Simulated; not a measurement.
# F6CoSn, PBE: a self-consistent calculation at fixed positions

Program: an electronic-structure code (development build), plane waves with its own PAW datasets. The cell is strained, with displaced atoms. It was generated, and needn't be a real material.

## Input

Lengths are in Å, energies in eV and positions fractional. Keys for the starting density, mixing and convergence are left out.

```yaml
crystal:
  lattice:
    - [5.309545, -0.013493, 0.065407]
    - [-2.666458, 4.625075, -0.029653]
    - [0.066084, -3.075743, 4.685918]
  atoms:
    - { symbol: F, position: [0.397953, 0.210406, 0.25524] }
    - { symbol: F, position: [0.039927, 0.456212, 0.270534] }
    - { symbol: F, position: [0.791595, 0.844606, 0.259898] }
    - { symbol: F, position: [0.586616, 0.765848, 0.765712] }
    - { symbol: F, position: [0.978462, 0.555147, 0.741645] }
    - { symbol: F, position: [0.178907, 0.144396, 0.729991] }
    - { symbol: Co, position: [0.497387, 0.977341, 0.48009] }
    - { symbol: Sn, position: [0.018265, 0.034611, 0.035365] }
kpoints:
  mp_grid: { grid: [4, 5, 4], shift: [0.5, 0.5, 0.5] }
magnetization:
  spin_polarized: false
scf:
  occupations: { method: fermi_dirac }
  lower_state_search: "off"
hamiltonian:
  pseudopotentials: { kind: paw }
  xc: pbe
basis:
  ecutwfc: 420
```

## Result

- Free energy: -15997.2579 eV per cell, -1999.6572 eV per atom (its zero depends on the PAW datasets)
- Energy extrapolated to zero smearing: -15997.0877 eV per cell
- Valence electrons: 73
- k-points at the start of the run: 40
- Spin: not polarised

Electrons near each atom are the smooth valence density's integral over a sphere (radii in Å: F 0.96, Co 1.39, Sn 1.40). The spheres may overlap, only waves up to 11 Å⁻¹ are summed, and the values aren't ionic charges.

| Atom | Electrons |
|---|---|
| F 1 | 6.72 |
| F 2 | 6.71 |
| F 3 | 6.69 |
| F 4 | 6.63 |
| F 5 | 6.62 |
| F 6 | 6.63 |
| Co 7 | 15.57 |
| Sn 8 | 12.72 |

Long-wave Fourier components of the smooth valence density, as the integral over the cell of the density times exp(-iG·r), in electrons:

| h k l | d, Å | Re | Im |
|---|---|---|---|
| 0 0 1 | 4.687 | -6.07 | -3.99 |
| 1 0 0 | 4.394 | 2.13 | -2.19 |
| 0 1 -1 | 4.386 | 2.39 | 1.55 |
| 1 -1 0 | 4.356 | 2.18 | 3.63 |
| 1 -1 1 | 3.894 | 21.2 | -0.33 |
| 0 1 0 | 3.862 | 20.4 | 0.77 |
| 1 0 -1 | 3.806 | 18.7 | -0.52 |
| 1 0 1 | 2.822 | 19.4 | 0.75 |
| 0 1 -2 | 2.795 | 22.9 | 0.71 |
| 1 -1 -1 | 2.768 | 20.3 | -0.35 |
| 1 -2 1 | 2.669 | 6.61 | -1.63 |
| 1 1 -1 | 2.657 | 5.75 | -2.71 |
| 2 -1 0 | 2.654 | 3.29 | -0.81 |
| 1 -1 2 | 2.424 | -11.2 | -4.78 |

This state isn't known to be the ground state. Spin polarisation was switched off, and a magnetic state may lie much lower.
